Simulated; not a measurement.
# KSi3Se7, r2SCAN: a self-consistent calculation at fixed positions

Program: an electronic-structure code (development build), plane waves with its own PAW datasets. The cell is a known structure type with other elements put in, at an estimated volume, with no exact symmetry. It was generated, and needn't be a real material.

## Input

Lengths are in Å, energies in eV and positions fractional. Keys for the starting density, mixing and convergence are left out.

```yaml
crystal:
  lattice:
    - [-0.11962457, 5.17498856, 0.03887163]
    - [5.50509795, -2.68388954, 4.1580457]
    - [5.687537, 2.42730589, -4.55283617]
  atoms:
    - { symbol: K, position: [0.991676, 0.995423, 0.99773] }
    - { symbol: Si, position: [0.394948, 0.626079, 0.845926] }
    - { symbol: Si, position: [0.380879, 0.130495, 0.390465] }
    - { symbol: Si, position: [0.094441, 0.593716, 0.412216] }
    - { symbol: Se, position: [0.705178, 0.804704, 0.389406] }
    - { symbol: Se, position: [0.701533, 0.604191, 0.200122] }
    - { symbol: Se, position: [0.038572, 0.271984, 0.191134] }
    - { symbol: Se, position: [0.050476, 0.814241, 0.723845] }
    - { symbol: Se, position: [0.486373, 0.293051, 0.719185] }
    - { symbol: Se, position: [0.080718, 0.290216, 0.710581] }
    - { symbol: Se, position: [0.434181, 0.940229, 0.058592] }
kpoints:
  mp_grid: { grid: [4, 3, 3], shift: [0.0, 0.5, 0.0] }
magnetization:
  spin_polarized: false
scf:
  occupations: { method: fermi_dirac, width: 0.0218 }
  lower_state_search: "off"
hamiltonian:
  pseudopotentials: { kind: paw }
  xc: r2scan
basis:
  ecutwfc: 500
```

## Result

- Free energy: -41799.4498 eV per cell, -3799.9500 eV per atom (its zero depends on the PAW datasets)
- Energy extrapolated to zero smearing: -41799.4433 eV per cell
- Valence electrons: 133
- k-points at the start of the run: 19
- Spin: not polarised

Electrons near each atom are the smooth valence density's integral over a sphere (radii in Å: K 1.40, Si 1.40, Se 1.40). The spheres may overlap, only waves up to 11 Å⁻¹ are summed, and the values aren't ionic charges.

| Atom | Electrons |
|---|---|
| K 1 | 8.41 |
| Si 2 | 2.60 |
| Si 3 | 2.58 |
| Si 4 | 2.62 |
| Se 5 | 15.12 |
| Se 6 | 15.09 |
| Se 7 | 14.82 |
| Se 8 | 14.87 |
| Se 9 | 15.23 |
| Se 10 | 15.23 |
| Se 11 | 14.93 |

Long-wave Fourier components of the smooth valence density, as its integral over the cell times exp(-iG·r), in electrons:

| h k l | d, Å | Re | Im |
|---|---|---|---|
| 0 0 1 | 7.122 | 8.21 | -0.14 |
| 0 1 0 | 6.659 | 8.42 | 0.57 |
| 0 1 1 | 5.582 | 29.2 | -0.79 |
| 1 -1 0 | 4.775 | 24.0 | 0.18 |
| 1 0 1 | 4.613 | 24.3 | 0.21 |
| 1 0 0 | 4.474 | 9.37 | 1.53 |
| 1 -1 1 | 4.425 | 9.56 | -3.00 |
| 0 1 -1 | 4.367 | -5.11 | -4.20 |
| 1 -1 -1 | 3.625 | -28.4 | 3.11 |
| 0 0 2 | 3.561 | -34.1 | -21.4 |
| 0 1 2 | 3.512 | 6.17 | 21.7 |
| 1 -2 0 | 3.474 | -29.2 | -3.56 |
| 1 0 2 | 3.462 | -28.4 | -5.45 |
| 1 1 1 | 3.370 | -27.5 | 4.48 |

This state isn't known to be the ground state.
